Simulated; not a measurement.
# Pb4Sr4Co4, a composed functional: a self-consistent calculation at fixed positions

Program: an electronic-structure code (development build), plane waves with its own PAW datasets. The cell is a known structure type with other elements put in, then strained and with its atoms displaced. It was generated, and needn't be a real material.

## Input

Lengths are in Å, energies in eV and positions fractional. Keys for the starting density, mixing and convergence are left out.

```yaml
crystal:
  lattice:
    - [7.978414, 0.001143, -0.008722]
    - [0.000697, 4.87373, -0.007475]
    - [-0.009983, -0.01403, 9.13729]
  atoms:
    - { symbol: Pb, position: [0.266418, 0.251102, 0.397088] }
    - { symbol: Pb, position: [0.249979, 0.751106, 0.894723] }
    - { symbol: Pb, position: [0.770368, 0.243341, 0.119146] }
    - { symbol: Pb, position: [0.745417, 0.742805, 0.612993] }
    - { symbol: Sr, position: [0.032159, 0.279035, 0.675054] }
    - { symbol: Sr, position: [0.476132, 0.72811, 0.191624] }
    - { symbol: Sr, position: [0.521362, 0.232918, 0.792208] }
    - { symbol: Sr, position: [0.972638, 0.775075, 0.308129] }
    - { symbol: Co, position: [0.170507, 0.268844, 0.060395] }
    - { symbol: Co, position: [0.343776, 0.752863, 0.568727] }
    - { symbol: Co, position: [0.658803, 0.25435, 0.434111] }
    - { symbol: Co, position: [0.825528, 0.736753, 0.918337] }
kpoints:
  mp_grid: { grid: [3, 4, 2], shift: [0.5, 0.0, 0.5] }
magnetization:
  spin_polarized: false
scf:
  occupations: { method: gaussian, width: 0.1296 }
  lower_state_search: "off"
hamiltonian:
  pseudopotentials: { kind: paw }
  xc: { exchange: { slater: 0.71, rpw86: 0.29 }, correlation: pbe }
basis:
  ecutwfc: 420
```

## Result

- Free energy: -80665.1274 eV per cell, -6722.0940 eV per atom (its zero depends on the PAW datasets)
- Energy extrapolated to zero smearing: -80665.0677 eV per cell
- Valence electrons: 164
- k-points at the start of the run: 12
- Spin: not polarised

Electrons near each atom are the smooth valence density's integral over a sphere (radii in Å: Pb 1.40, Sr 1.40, Co 1.39). The spheres may overlap, only waves up to 11 Å⁻¹ are summed, and the values aren't ionic charges.

| Atom | Electrons |
|---|---|
| Pb 1 | 12.04 |
| Pb 2 | 12.01 |
| Pb 3 | 12.02 |
| Pb 4 | 12.05 |
| Sr 5 | 8.02 |
| Sr 6 | 7.99 |
| Sr 7 | 8.00 |
| Sr 8 | 8.02 |
| Co 9 | 16.03 |
| Co 10 | 16.06 |
| Co 11 | 16.05 |
| Co 12 | 16.02 |

Long-wave Fourier components of the smooth valence density, as its integral over the cell times exp(-iG·r), in electrons:

| h k l | d, Å | Re | Im |
|---|---|---|---|
| 0 0 1 | 9.137 | -2.55 | 1.93 |
| 1 0 0 | 7.978 | -2.82 | -0.09 |
| 1 0 -1 | 6.016 | 20.4 | -0.44 |
| 1 0 1 | 6.003 | 20.0 | -1.72 |
| 0 1 0 | 4.874 | -3.60 | 0.04 |
| 0 0 2 | 4.569 | 26.0 | -0.50 |
| 0 1 -1 | 4.306 | 24.6 | 2.18 |
| 0 1 1 | 4.295 | -28.0 | 0.82 |
| 1 1 0 | 4.160 | -2.99 | -0.46 |
| 1 -1 0 | 4.159 | 0.63 | 1.38 |
| 2 0 0 | 3.989 | -42.0 | 3.46 |
| 1 0 -2 | 3.968 | 2.05 | -4.47 |
| 1 0 2 | 3.961 | -3.16 | -5.53 |
| 1 1 -1 | 3.791 | -16.3 | 5.25 |

This state isn't known to be the ground state.
